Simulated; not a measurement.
# FeV, PBE: a self-consistent calculation at fixed positions

Program: an electronic-structure code (development build), plane waves with its own PAW datasets. The cell is a known structure type with other elements put in, then strained and with its atoms displaced. It was generated, and needn't be a real material.

## Input

Lengths are in Å, energies in eV and positions fractional. Keys for the starting density, mixing and convergence are left out.

```yaml
crystal:
  lattice:
    - [3.288892, -0.005894, -0.009142]
    - [-0.005894, 3.106508, -0.037918]
    - [-0.009142, -0.037918, 3.137583]
  atoms:
    - { symbol: Fe, position: [0.536346, 0.508372, 0.398003], spin: 4, spin_axis: [0.44562, -0.01163, 0.89515] }
    - { symbol: V, position: [0.018879, 0.006737, 0.933653], spin: 2, spin_axis: [0.4488, 0.00998, -0.89358] }
kpoints:
  mp_grid: { grid: [6, 6, 6], shift: [0.5, 0.0, 0.5] }
magnetization:
  noncollinear: true
  spin_orbit: false
scf:
  occupations: { method: fermi_dirac }
hamiltonian:
  pseudopotentials: { kind: paw }
  xc: pbe
basis:
  ecutwfc: 420
```

## Result

- Free energy: -7392.3413 eV per cell, -3696.1706 eV per atom (its zero depends on the PAW datasets)
- Energy extrapolated to zero smearing: -7392.3036 eV per cell
- Valence electrons: 29
- k-points at the start of the run: 108
- Spin: spinor wavefunctions
- Total spin moment of the cell: about (0.1, 0.0, 0.6) μB

Electrons near each atom are the smooth valence density's integral over a sphere (radii in Å: Fe 1.40, V 1.40). The spheres may overlap, only waves up to 11 Å⁻¹ are summed, and the values aren't ionic charges. The spin moments are the program's own, under a smooth weight round each atom that overlaps its neighbours', so an atom can show some of a neighbour's spin and they needn't add up to the total.

| Atom | Electrons | Spin moment (x, y, z), μB |
|---|---|---|
| Fe 1 | 15.42 | 0.55, -0.03, 2.30 |
| V 2 | 11.93 | -0.35, 0.02, -1.45 |

Long-wave Fourier components of the smooth valence density, as the integral over the cell of the density times exp(-iG·r), in electrons:

| h k l | d, Å | Re | Im |
|---|---|---|---|
| 1 0 0 | 3.289 | -2.89 | 1.68 |
| 0 0 1 | 3.137 | -1.53 | -3.54 |
| 0 1 0 | 3.106 | -3.12 | 0.25 |
| 1 0 -1 | 2.276 | 11.6 | -10.5 |
| 1 0 1 | 2.263 | 14.7 | 5.64 |
| 1 -1 0 | 2.262 | 15.6 | -2.12 |
| 1 1 0 | 2.254 | 15.3 | -3.61 |
| 0 1 -1 | 2.234 | 12.8 | -8.73 |
| 0 1 1 | 2.181 | 13.3 | 7.29 |
| 1 1 -1 | 1.849 | -0.31 | 3.30 |
| 1 -1 1 | 1.847 | -1.99 | -1.72 |
| 1 -1 -1 | 1.823 | -0.71 | 3.12 |
| 1 1 1 | 1.812 | -2.16 | -1.37 |
| 2 0 0 | 1.644 | 10.3 | -3.99 |

This state isn't known to be the ground state.
